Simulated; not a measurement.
# Rb2CoO2, a composed functional: a self-consistent calculation at fixed positions

Program: an electronic-structure code (development build), plane waves with its own PAW datasets. The cell is a known structure type with other elements put in, then strained and with its atoms displaced. It was generated, and needn't be a real material.

## Input

Lengths are in Å, energies in eV and positions fractional. Keys for the starting density, mixing and convergence are left out.

```yaml
crystal:
  lattice:
    - [-0.076557, 4.240961, 0.032354]
    - [3.959822, -0.076557, 0.024565]
    - [1.90174, 2.02966, -6.897764]
  atoms:
    - { symbol: Rb, position: [0.653753, 0.653895, 0.681125] }
    - { symbol: Rb, position: [0.332439, 0.332694, 0.321993] }
    - { symbol: Co, position: [0.994473, 0.00381, 0.99912], spin: 3.0 }
    - { symbol: O, position: [0.868978, 0.873853, 0.255741] }
    - { symbol: O, position: [0.146504, 0.137344, 0.726689] }
kpoints:
  mp_grid: { grid: [5, 5, 3], shift: [0, 0, 0] }
magnetization:
  spin_polarized: true
scf:
  occupations: { method: gaussian, width: 0.2004 }
hamiltonian:
  pseudopotentials: { kind: paw }
  xc:
    exchange: pbe
    correlation: pbe
    exx: { coeff: 0.268, omega: 0.252 }
basis:
  ecutwfc: 420
```

## Result

- Free energy: -12799.4097 eV per cell, -2559.8819 eV per atom (its zero depends on the PAW datasets)
- Energy extrapolated to zero smearing: -12799.4097 eV per cell
- Valence electrons: 47
- k-points at the start of the run: 38
- Spin: collinear
- Total spin moment of the cell: about 3.0 μB

Electrons near each atom are the smooth valence density's integral over a sphere (radii in Å: Rb 1.40, Co 1.39, O 0.95). The spheres may overlap, only waves up to 11 Å⁻¹ are summed, and the values aren't ionic charges. The spin moments are the program's own, from other spheres that don't overlap.

| Atom | Electrons | Spin moment, μB |
|---|---|---|
| Rb 1 | 7.49 | 0.00 |
| Rb 2 | 7.49 | 0.00 |
| Co 3 | 16.69 | 2.40 |
| O 4 | 5.63 | 0.22 |
| O 5 | 5.59 | 0.18 |

Long-wave Fourier components of the smooth valence density, as its integral over the cell times exp(-iG·r), in electrons:

| h k l | d, Å | Re | Im |
|---|---|---|---|
| 0 0 1 | 6.925 | 8.23 | 0.12 |
| 1 0 0 | 4.071 | 14.9 | -0.12 |
| 1 0 1 | 4.035 | 15.4 | 0.42 |
| 0 1 0 | 3.818 | 15.0 | -0.83 |
| 0 1 1 | 3.793 | 14.9 | -0.29 |
| 0 0 2 | 3.463 | -3.03 | -0.85 |
| 1 0 -1 | 3.147 | 13.7 | 1.63 |
| 1 0 2 | 3.098 | 14.0 | 0.33 |
| 0 1 -1 | 3.023 | 13.6 | 0.72 |
| 0 1 2 | 2.986 | 13.4 | -0.52 |
| 1 -1 0 | 2.948 | 29.5 | 0.60 |
| 1 1 1 | 2.840 | 28.5 | 0.53 |
| 1 -1 -1 | 2.714 | 7.43 | 0.67 |
| 1 -1 1 | 2.711 | 8.17 | 0.76 |

This state isn't known to be the ground state.
